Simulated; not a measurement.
# O7SrAl2Si2, r2SCAN: a self-consistent calculation at fixed positions

Program: an electronic-structure code (development build), plane waves with its own PAW datasets. The cell is a known structure type with other elements put in, then strained and with its atoms displaced. It was generated, and needn't be a real material.

## Input

Lengths are in Å, energies in eV and positions fractional. Keys for the starting density, mixing and convergence are left out.

```yaml
crystal:
  lattice:
    - [2.497702, 4.33865, 0.023651]
    - [-2.745551, 4.481746, -0.140884]
    - [0.350314, -3.05025, 7.983124]
  atoms:
    - { symbol: O, position: [0.496964, 0.483667, 0.495192] }
    - { symbol: O, position: [0.332845, 0.953303, 0.790081] }
    - { symbol: O, position: [0.510759, 0.311223, 0.791896] }
    - { symbol: O, position: [0.964938, 0.511742, 0.799294] }
    - { symbol: O, position: [0.469089, 0.03981, 0.20955] }
    - { symbol: O, position: [0.038768, 0.68791, 0.198419] }
    - { symbol: O, position: [0.680853, 0.467982, 0.198955] }
    - { symbol: Sr, position: [0.98942, 0.999441, 0.992459] }
    - { symbol: Al, position: [0.575306, 0.577695, 0.709484] }
    - { symbol: Al, position: [0.419219, 0.449977, 0.295573] }
    - { symbol: Si, position: [0.732112, 0.722442, 0.190668] }
    - { symbol: Si, position: [0.252815, 0.264625, 0.787291] }
kpoints:
  mp_grid: { grid: [4, 4, 3], shift: [0.5, 0.5, 0.5] }
magnetization:
  spin_polarized: false
scf:
  occupations: { method: fermi_dirac, width: 0.1003 }
  lower_state_search: "off"
hamiltonian:
  pseudopotentials: { kind: paw }
  xc: r2scan
basis:
  ecutwfc: 500
```

## Result

- Free energy: -9903.0505 eV per cell, -825.2542 eV per atom (its zero depends on the PAW datasets)
- Energy extrapolated to zero smearing: -9903.0083 eV per cell
- Valence electrons: 66
- k-points at the start of the run: 24
- Spin: not polarised

Electrons near each atom are the smooth valence density's integral over a sphere (radii in Å: O 0.95, Sr 1.40, Al 1.40, Si 1.40). The spheres may overlap, only waves up to 11 Å⁻¹ are summed, and the values aren't ionic charges.

| Atom | Electrons |
|---|---|
| O 1 | 5.92 |
| O 2 | 6.03 |
| O 3 | 6.05 |
| O 4 | 6.11 |
| O 5 | 5.93 |
| O 6 | 6.04 |
| O 7 | 6.02 |
| Sr 8 | 8.01 |
| Al 9 | 3.98 |
| Al 10 | 4.19 |
| Si 11 | 8.20 |
| Si 12 | 9.20 |

Long-wave Fourier components of the smooth valence density, as its integral over the cell times exp(-iG·r), in electrons:

| h k l | d, Å | Re | Im |
|---|---|---|---|
| 0 0 1 | 7.930 | 13.3 | 0.44 |
| 0 1 0 | 4.466 | -5.97 | -0.79 |
| 0 1 -1 | 4.400 | 2.28 | 0.59 |
| 1 0 0 | 4.353 | -6.46 | -0.23 |
| 1 1 -1 | 4.350 | -5.73 | 0.80 |
| 1 1 0 | 4.098 | 2.29 | 0.66 |
| 1 0 -1 | 4.067 | 3.27 | 0.95 |
| 0 0 2 | 3.965 | -18.8 | -0.10 |
| 1 0 1 | 3.606 | 17.2 | 1.05 |
| 1 1 -2 | 3.582 | 17.4 | 1.08 |
| 0 1 1 | 3.526 | 15.9 | 1.36 |
| 0 1 -2 | 3.430 | -0.61 | -0.03 |
| 1 1 1 | 3.193 | -0.03 | -1.37 |
| 1 0 -2 | 3.163 | 1.12 | 1.22 |

This state isn't known to be the ground state.
